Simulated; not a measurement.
# Ta2O5, PBEsol with spin-orbit coupling: a self-consistent calculation at fixed positions

Program: an electronic-structure code (development build), plane waves with its own PAW datasets. The cell is strained, with displaced atoms. It was generated, and needn't be a real material.

## Input

Lengths are in Å, energies in eV and positions fractional. Keys for the starting density, mixing and convergence are left out.

```yaml
crystal:
  lattice:
    - [2.58409624, 2.32728007, 0.01150791]
    - [2.5810373, -2.32387867, 0.01103054]
    - [1.7832186, 0.00062522, -5.46548443]
  atoms:
    - { symbol: Ta, position: [0.21304345, 0.20700356, 0.72665322] }
    - { symbol: Ta, position: [0.76623967, 0.7847171, 0.26774603] }
    - { symbol: O, position: [0.35473922, 0.01535871, 0.07194303] }
    - { symbol: O, position: [0.98431265, 0.65022563, 0.92650539] }
    - { symbol: O, position: [0.77809382, 0.4155783, 0.68412905] }
    - { symbol: O, position: [0.60507279, 0.23425231, 0.32958218] }
    - { symbol: O, position: [0.2136339, 0.80299703, 0.49974982] }
kpoints:
  mp_grid: { grid: [5, 5, 4], shift: [0.0, 0.5, 0.5] }
magnetization:
  noncollinear: true
  spin_orbit: true
scf:
  occupations: { method: fermi_dirac, width: 0.0513 }
hamiltonian:
  pseudopotentials: { kind: paw_fr }
  xc: pbesol
basis:
  ecutwfc: 420
```

## Result

- Free energy: -22461.9895 eV per cell, -3208.8556 eV per atom (its zero depends on the PAW datasets)
- Energy extrapolated to zero smearing: -22461.9894 eV per cell
- Valence electrons: 56
- k-points at the start of the run: 50
- Spin: spinor wavefunctions, with every site's spin moment under 0.01 μB

Electrons near each atom are the smooth valence density's integral over a sphere (radii in Å: Ta 1.40, O 0.95). The spheres may overlap, only waves up to 11 Å⁻¹ are summed, and the values aren't ionic charges.

| Atom | Electrons |
|---|---|
| Ta 1 | 12.36 |
| Ta 2 | 12.36 |
| O 3 | 5.78 |
| O 4 | 5.78 |
| O 5 | 6.05 |
| O 6 | 6.06 |
| O 7 | 5.85 |

Long-wave Fourier components of the smooth valence density, as its integral over the cell times exp(-iG·r), in electrons:

| h k l | d, Å | Re | Im |
|---|---|---|---|
| 0 0 1 | 5.473 | -2.96 | 0.21 |
| 1 0 0 | 3.381 | 2.38 | -0.21 |
| 0 1 0 | 3.377 | 3.39 | 0.88 |
| 1 0 1 | 3.192 | 11.5 | 6.81 |
| 0 1 1 | 3.189 | 10.5 | -4.99 |
| 0 0 2 | 2.737 | -6.90 | 0.10 |
| 1 0 -1 | 2.639 | -6.28 | -8.44 |
| 0 1 -1 | 2.637 | -6.29 | 8.00 |
| 1 1 1 | 2.554 | -1.29 | 0.38 |
| 1 1 0 | 2.459 | -7.00 | -1.53 |
| 1 0 2 | 2.387 | -3.05 | -7.81 |
| 0 1 2 | 2.386 | -1.52 | 6.40 |
| 1 -1 0 | 2.326 | -2.67 | -13.3 |
| 1 1 2 | 2.193 | -3.57 | 1.82 |

This state isn't known to be the ground state.
